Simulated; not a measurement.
# Pr2K2Te8, r2SCAN +U: a self-consistent calculation at fixed positions

Program: an electronic-structure code (development build), plane waves with its own PAW datasets. The cell is a known structure type with other elements put in, at an estimated volume. It was generated, and needn't be a real material.

## Input

Lengths are in Å, energies in eV and positions fractional. Keys for the starting density, mixing and convergence are left out.

```yaml
crystal:
  lattice:
    - [6.837257, 0.0, 0.0]
    - [0.0, 6.837257, 0.0]
    - [0.0, 0.0, 8.94353]
  atoms:
    - { symbol: Pr, position: [0.25, 0.25, 0.5] }
    - { symbol: Pr, position: [0.75, 0.75, 0.5] }
    - { symbol: K, position: [0.25, 0.25, 0.0] }
    - { symbol: K, position: [0.75, 0.75, 0.0] }
    - { symbol: Te, position: [0.60843, 0.10843, 0.29229] }
    - { symbol: Te, position: [0.39157, 0.60843, 0.29229] }
    - { symbol: Te, position: [0.89157, 0.39157, 0.29229] }
    - { symbol: Te, position: [0.10843, 0.89157, 0.29229] }
    - { symbol: Te, position: [0.60843, 0.39157, 0.70771] }
    - { symbol: Te, position: [0.39157, 0.89157, 0.70771] }
    - { symbol: Te, position: [0.89157, 0.10843, 0.70771] }
    - { symbol: Te, position: [0.10843, 0.60843, 0.70771] }
kpoints:
  mp_grid: { grid: [3, 3, 2], shift: [0.0, 0.0, 0.0] }
magnetization:
  spin_polarized: false
scf:
  occupations: { method: fermi_dirac }
hamiltonian:
  pseudopotentials: { kind: paw }
  xc: r2scan
  hubbard: { projectors: atomic, sites: [{ species: Pr, l: f, u_eff: 3.59 }] }
basis:
  ecutwfc: 500
```

## Result

- Free energy: -72949.7857 eV per cell, -6079.1488 eV per atom (its zero depends on the PAW datasets)
- Energy extrapolated to zero smearing: -72949.7789 eV per cell
- Valence electrons: 172
- k-points at the start of the run: 6
- Spin: not polarised

Electrons near each atom are the smooth valence density's integral over a sphere (radii in Å: Pr 1.40, K 1.40, Te 1.40). The spheres may overlap, only waves up to 11 Å⁻¹ are summed, and the values aren't ionic charges.

| Atom | Electrons |
|---|---|
| Pr 1 | 10.32 |
| Pr 2 | 10.32 |
| K 3 | 7.81 |
| K 4 | 7.81 |
| Te 5 | 14.17 |
| Te 6 | 14.17 |
| Te 7 | 14.17 |
| Te 8 | 14.17 |
| Te 9 | 14.17 |
| Te 10 | 14.17 |
| Te 11 | 14.17 |
| Te 12 | 14.17 |

Eigenvalues of the Hubbard occupation matrices (for one spin):

- Pr 1 4f: 0.01 0.01 0.01 0.01 0.01 0.03 0.99
- Pr 2 4f: 0.01 0.01 0.01 0.01 0.01 0.03 0.99

Long-wave Fourier components of the smooth valence density, as its integral over the cell times exp(-iG·r), in electrons:

| h k l | d, Å | Re | Im |
|---|---|---|---|
| 0 0 1 | 8.944 | -38.0 | 0.00 |
| 1 1 0 | 4.835 | 8.80 | 0.00 |
| 1 -1 0 | 4.835 | -8.80 | 0.00 |
| 0 0 2 | 4.472 | -54.6 | 0.00 |
| 1 1 1 | 4.253 | -6.56 | 0.00 |
| 1 1 -1 | 4.253 | -6.56 | 0.00 |
| 1 -1 1 | 4.253 | 6.56 | 0.00 |
| 1 -1 -1 | 4.253 | 6.56 | 0.00 |
| 0 2 0 | 3.419 | -6.77 | 0.00 |
| 2 0 0 | 3.419 | -6.77 | 0.00 |
| 1 1 2 | 3.283 | -50.7 | 0.00 |
| 1 1 -2 | 3.283 | -50.7 | 0.00 |
| 1 -1 2 | 3.283 | 50.7 | 0.00 |
| 1 -1 -2 | 3.283 | 50.7 | 0.00 |

This state isn't known to be the ground state.
